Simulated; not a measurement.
# Cl2Sc2NBa2H, PBE: a self-consistent calculation at fixed positions

Program: an electronic-structure code (development build), plane waves with its own PAW datasets. The cell is a stack of two films. It was generated, and needn't be a real material.

## Input

Lengths are in Å, energies in eV and positions fractional. Keys for the starting density, mixing and convergence are left out.

```yaml
crystal:
  lattice:
    - [3.841857, 0.004509, -0.000973]
    - [-1.924831, -3.242884, 0.068363]
    - [-0.004243, -0.341955, 16.462987]
  atoms:
    - { symbol: Cl, position: [0.766219, 0.791246, 0.084861] }
    - { symbol: Cl, position: [0.804457, 0.828596, 0.388074] }
    - { symbol: Sc, position: [0.107864, 0.464719, 0.310325] }
    - { symbol: Sc, position: [0.445924, 0.137162, 0.164185] }
    - { symbol: "N", position: [0.269923, 0.593068, 0.670051] }
    - { symbol: Ba, position: [0.658201, 0.31139, 0.775572] }
    - { symbol: Ba, position: [0.911801, 0.946884, 0.564133] }
    - { symbol: H, position: [0.941793, 0.950868, 0.915045] }
kpoints:
  mp_grid: { grid: [5, 6, 2], shift: [0.0, 0.0, 0.0] }
magnetization:
  spin_polarized: false
scf:
  occupations: { method: fermi_dirac }
  lower_state_search: "off"
hamiltonian:
  pseudopotentials: { kind: paw }
  xc: pbe
basis:
  ecutwfc: 420
```

## Result

- Free energy: -18734.5236 eV per cell, -2341.8154 eV per atom (its zero depends on the PAW datasets)
- Energy extrapolated to zero smearing: -18734.4247 eV per cell
- Valence electrons: 62
- k-points at the start of the run: 32
- Spin: not polarised

Electrons near each atom are the smooth valence density's integral over a sphere (radii in Å: Cl 1.28, Sc 1.40, N 1.02, Ba 1.40, H 0.66). The spheres may overlap, only waves up to 11 Å⁻¹ are summed, and the values aren't ionic charges.

| Atom | Electrons |
|---|---|
| Cl 1 | 6.27 |
| Cl 2 | 6.36 |
| Sc 3 | 9.56 |
| Sc 4 | 9.47 |
| N 5 | 4.60 |
| Ba 6 | 7.40 |
| Ba 7 | 7.46 |
| H 8 | 0.54 |

Long-wave Fourier components of the smooth valence density, as its integral over the cell times exp(-iG·r), in electrons:

| h k l | d, Å | Re | Im |
|---|---|---|---|
| 0 0 1 | 16.452 | -6.53 | -8.99 |
| 0 0 2 | 8.226 | -12.3 | -7.91 |
| 0 0 3 | 5.484 | 1.17 | -5.70 |
| 0 0 4 | 4.113 | -9.15 | -7.46 |
| 1 -1 0 | 3.308 | 1.96 | 1.26 |
| 1 0 0 | 3.301 | 2.20 | 3.17 |
| 0 0 5 | 3.290 | -1.70 | 11.4 |
| 1 -1 -1 | 3.256 | -1.88 | -7.77 |
| 1 0 1 | 3.249 | -10.9 | 0.30 |
| 0 1 0 | 3.239 | 0.52 | 0.52 |
| 1 -1 1 | 3.229 | -1.68 | -8.15 |
| 1 0 -1 | 3.223 | -5.92 | 2.91 |
| 0 1 1 | 3.203 | 2.02 | -5.66 |
| 0 1 -1 | 3.153 | 3.15 | -2.24 |

This state isn't known to be the ground state.
